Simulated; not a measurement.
# NbF6Cs2Tl, PBE: a self-consistent calculation at fixed positions

Program: an electronic-structure code (development build), plane waves with its own PAW datasets. The cell is a known structure type with other elements put in, at an estimated volume. It was generated, and needn't be a real material.

## Input

Lengths are in Å, energies in eV and positions fractional. Keys for the starting density, mixing and convergence are left out.

```yaml
crystal:
  lattice:
    - [0.0, 4.633486, 4.633486]
    - [4.633486, 0.0, 4.633486]
    - [4.633486, 4.633486, 0.0]
  atoms:
    - { symbol: Nb, position: [0.0, 0.0, 0.0] }
    - { symbol: F, position: [0.79, 0.21, 0.21] }
    - { symbol: F, position: [0.21, 0.79, 0.21] }
    - { symbol: F, position: [0.21, 0.79, 0.79] }
    - { symbol: F, position: [0.79, 0.21, 0.79] }
    - { symbol: F, position: [0.21, 0.21, 0.79] }
    - { symbol: F, position: [0.79, 0.79, 0.21] }
    - { symbol: Cs, position: [0.25, 0.25, 0.25] }
    - { symbol: Cs, position: [0.75, 0.75, 0.75] }
    - { symbol: Tl, position: [0.5, 0.5, 0.5] }
kpoints:
  mp_grid: { grid: [4, 4, 4], shift: [0.0, 0.0, 0.0] }
magnetization:
  spin_polarized: false
scf:
  occupations: { method: fermi_dirac }
  lower_state_search: "off"
hamiltonian:
  pseudopotentials: { kind: paw }
  xc: pbe
basis:
  ecutwfc: 420
```

## Result

- Free energy: -32195.7301 eV per cell, -3219.5730 eV per atom (its zero depends on the PAW datasets)
- Energy extrapolated to zero smearing: -32195.5498 eV per cell
- Valence electrons: 86
- k-points at the start of the run: 8
- Spin: not polarised

Electrons near each atom are the smooth valence density's integral over a sphere (radii in Å: Nb 1.40, F 0.96, Cs 1.40, Tl 1.40). The spheres may overlap, only waves up to 11 Å⁻¹ are summed, and the values aren't ionic charges.

| Atom | Electrons |
|---|---|
| Nb 1 | 12.35 |
| F 2 | 6.75 |
| F 3 | 6.75 |
| F 4 | 6.75 |
| F 5 | 6.75 |
| F 6 | 6.75 |
| F 7 | 6.75 |
| Cs 8 | 6.70 |
| Cs 9 | 6.70 |
| Tl 10 | 11.20 |

Long-wave Fourier components of the smooth valence density, as its integral over the cell times exp(-iG·r), in electrons:

| h k l | d, Å | Re | Im |
|---|---|---|---|
| 0 0 1 | 5.350 | 9.54 | 0.00 |
| 0 1 0 | 5.350 | 9.54 | 0.00 |
| 1 0 0 | 5.350 | 9.54 | 0.00 |
| 1 1 1 | 5.350 | 9.54 | 0.00 |
| 0 1 1 | 4.633 | 22.6 | 0.00 |
| 1 0 1 | 4.633 | 22.6 | 0.00 |
| 1 1 0 | 4.633 | 22.6 | 0.00 |
| 0 1 -1 | 3.276 | 13.3 | 0.00 |
| 1 0 -1 | 3.276 | 13.3 | 0.00 |
| 1 1 2 | 3.276 | 13.3 | 0.00 |
| 1 2 1 | 3.276 | 13.3 | 0.00 |
| 1 -1 0 | 3.276 | 13.3 | 0.00 |
| 2 1 1 | 3.276 | 13.3 | 0.00 |
| 0 1 2 | 2.794 | -2.14 | 0.00 |

This state isn't known to be the ground state.
